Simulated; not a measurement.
# I6C2H2, a composed functional: a self-consistent calculation at fixed positions

Program: an electronic-structure code (development build), plane waves with its own PAW datasets. The cell is a known structure type with other elements put in, at an estimated volume, with no exact symmetry. It was generated, and needn't be a real material.

## Input

Lengths are in Å, energies in eV and positions fractional. Keys for the starting density, mixing and convergence are left out.

```yaml
crystal:
  lattice:
    - [3.45770182, 5.89885279, -0.06088846]
    - [-3.60968308, 5.98659907, -0.06025545]
    - [-0.00069753, -0.07711101, 7.77445552]
  atoms:
    - { symbol: I, position: [0.352666, 0.686684, 0.99833] }
    - { symbol: I, position: [0.320875, 0.068429, 0.490033] }
    - { symbol: I, position: [0.94465, 0.361757, 0.020516] }
    - { symbol: I, position: [0.636686, 0.318699, 0.496876] }
    - { symbol: I, position: [0.699192, 0.947296, 0.013461] }
    - { symbol: I, position: [0.054166, 0.648433, 0.506281] }
    - { symbol: C, position: [0.679842, 0.66387, 0.079853] }
    - { symbol: C, position: [0.344789, 0.340888, 0.60127] }
    - { symbol: H, position: [0.687307, 0.637309, 0.258302] }
    - { symbol: H, position: [0.316234, 0.362883, 0.734583] }
kpoints:
  mp_grid: { grid: [3, 3, 3], shift: [0.5, 0.0, 0.0] }
magnetization:
  spin_polarized: false
scf:
  occupations: { method: fermi_dirac }
  lower_state_search: "off"
hamiltonian:
  pseudopotentials: { kind: paw }
  xc: { exchange: pbe, correlation: pbe }
basis:
  ecutwfc: 420
```

## Result

- Free energy: -45606.7357 eV per cell, -4560.6736 eV per atom (its zero depends on the PAW datasets)
- Energy extrapolated to zero smearing: -45606.7356 eV per cell
- Valence electrons: 112
- k-points at the start of the run: 14
- Spin: not polarised

Electrons near each atom are the smooth valence density's integral over a sphere (radii in Å: I 1.40, C 1.06, H 0.66). The spheres may overlap, only waves up to 11 Å⁻¹ are summed, and the values aren't ionic charges.

| Atom | Electrons |
|---|---|
| I 1 | 15.05 |
| I 2 | 15.10 |
| I 3 | 15.15 |
| I 4 | 15.13 |
| I 5 | 15.11 |
| I 6 | 15.07 |
| C 7 | 3.71 |
| C 8 | 3.94 |
| H 9 | 0.59 |
| H 10 | 0.91 |

Long-wave Fourier components of the smooth valence density, as its integral over the cell times exp(-iG·r), in electrons:

| h k l | d, Å | Re | Im |
|---|---|---|---|
| 0 0 1 | 7.773 | -0.06 | -3.38 |
| 0 1 0 | 6.141 | -7.58 | -0.46 |
| 1 0 0 | 6.007 | -5.73 | 0.40 |
| 1 1 0 | 5.940 | -5.18 | 3.30 |
| 0 1 -1 | 4.842 | -1.57 | 19.4 |
| 0 1 1 | 4.796 | 2.15 | 16.9 |
| 1 0 -1 | 4.778 | -3.25 | 18.2 |
| 1 1 -1 | 4.766 | 7.05 | -19.5 |
| 1 0 1 | 4.729 | 8.00 | 16.7 |
| 1 1 1 | 4.675 | -4.64 | -15.8 |
| 0 0 2 | 3.887 | 72.6 | -9.21 |
| 1 -1 0 | 3.533 | -23.5 | -1.53 |
| 1 2 0 | 3.492 | -29.8 | 3.58 |
| 2 1 0 | 3.418 | -20.5 | -0.26 |

This state isn't known to be the ground state.
